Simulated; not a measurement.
# LaCsNb2O7, PBE: a self-consistent calculation at fixed positions

Program: an electronic-structure code (development build), plane waves with its own PAW datasets. The cell matches entry 2004917 of the Crystallography Open Database, at 0.987 times its volume per atom.

## Input

Lengths are in Å, energies in eV and positions fractional. Keys for the starting density, mixing and convergence are left out.

```yaml
crystal:
  lattice:
    - [3.890875, 0.0, 0.0]
    - [0.0, 3.890875, 0.0]
    - [0.0, 0.0, 11.111095]
  atoms:
    - { symbol: La, position: [0.0, 0.0, 0.0] }
    - { symbol: Cs, position: [0.0, 0.0, 0.5] }
    - { symbol: Nb, position: [0.5, 0.5, 0.20139] }
    - { symbol: Nb, position: [0.5, 0.5, 0.79861] }
    - { symbol: O, position: [0.0, 0.5, 0.1634] }
    - { symbol: O, position: [0.5, 0.0, 0.1634] }
    - { symbol: O, position: [0.0, 0.5, 0.8366] }
    - { symbol: O, position: [0.5, 0.0, 0.8366] }
    - { symbol: O, position: [0.5, 0.5, 0.3569] }
    - { symbol: O, position: [0.5, 0.5, 0.6431] }
    - { symbol: O, position: [0.5, 0.5, 0.0] }
kpoints:
  mp_grid: { grid: [5, 5, 2], shift: [0.0, 0.0, 0.0] }
magnetization:
  spin_polarized: false
scf:
  occupations: { method: fermi_dirac }
  lower_state_search: "off"
hamiltonian:
  pseudopotentials: { kind: paw }
  xc: pbe
basis:
  ecutwfc: 420
```

## Result

- Free energy: -25011.1568 eV per cell, -2273.7415 eV per atom (its zero depends on the PAW datasets)
- Energy extrapolated to zero smearing: -25011.1567 eV per cell
- Valence electrons: 88
- k-points at the start of the run: 12
- Spin: not polarised

Electrons near each atom are the smooth valence density's integral over a sphere (radii in Å: La 1.40, Cs 1.40, Nb 1.40, O 0.95). The spheres may overlap, only waves up to 11 Å⁻¹ are summed, and the values aren't ionic charges.

| Atom | Electrons |
|---|---|
| La 1 | 8.13 |
| Cs 2 | 6.70 |
| Nb 3 | 12.45 |
| Nb 4 | 12.45 |
| O 5 | 5.80 |
| O 6 | 5.80 |
| O 7 | 5.80 |
| O 8 | 5.80 |
| O 9 | 5.78 |
| O 10 | 5.78 |
| O 11 | 5.70 |

Long-wave Fourier components of the smooth valence density, as its integral over the cell times exp(-iG·r), in electrons:

| h k l | d, Å | Re | Im |
|---|---|---|---|
| 0 0 1 | 11.111 | 20.0 | 0.00 |
| 0 0 2 | 5.556 | -9.92 | 0.00 |
| 0 1 0 | 3.891 | -22.0 | 0.00 |
| 1 0 0 | 3.891 | -22.0 | 0.00 |
| 0 0 3 | 3.704 | -17.4 | 0.00 |
| 0 1 1 | 3.672 | -2.43 | 0.00 |
| 0 1 -1 | 3.672 | -2.43 | 0.00 |
| 1 0 1 | 3.672 | -2.43 | 0.00 |
| 1 0 -1 | 3.672 | -2.43 | 0.00 |
| 0 1 2 | 3.187 | 16.7 | 0.00 |
| 0 1 -2 | 3.187 | 16.7 | 0.00 |
| 1 0 2 | 3.187 | 16.7 | 0.00 |
| 1 0 -2 | 3.187 | 16.7 | 0.00 |
| 0 0 4 | 2.778 | -2.93 | 0.00 |

This state isn't known to be the ground state.
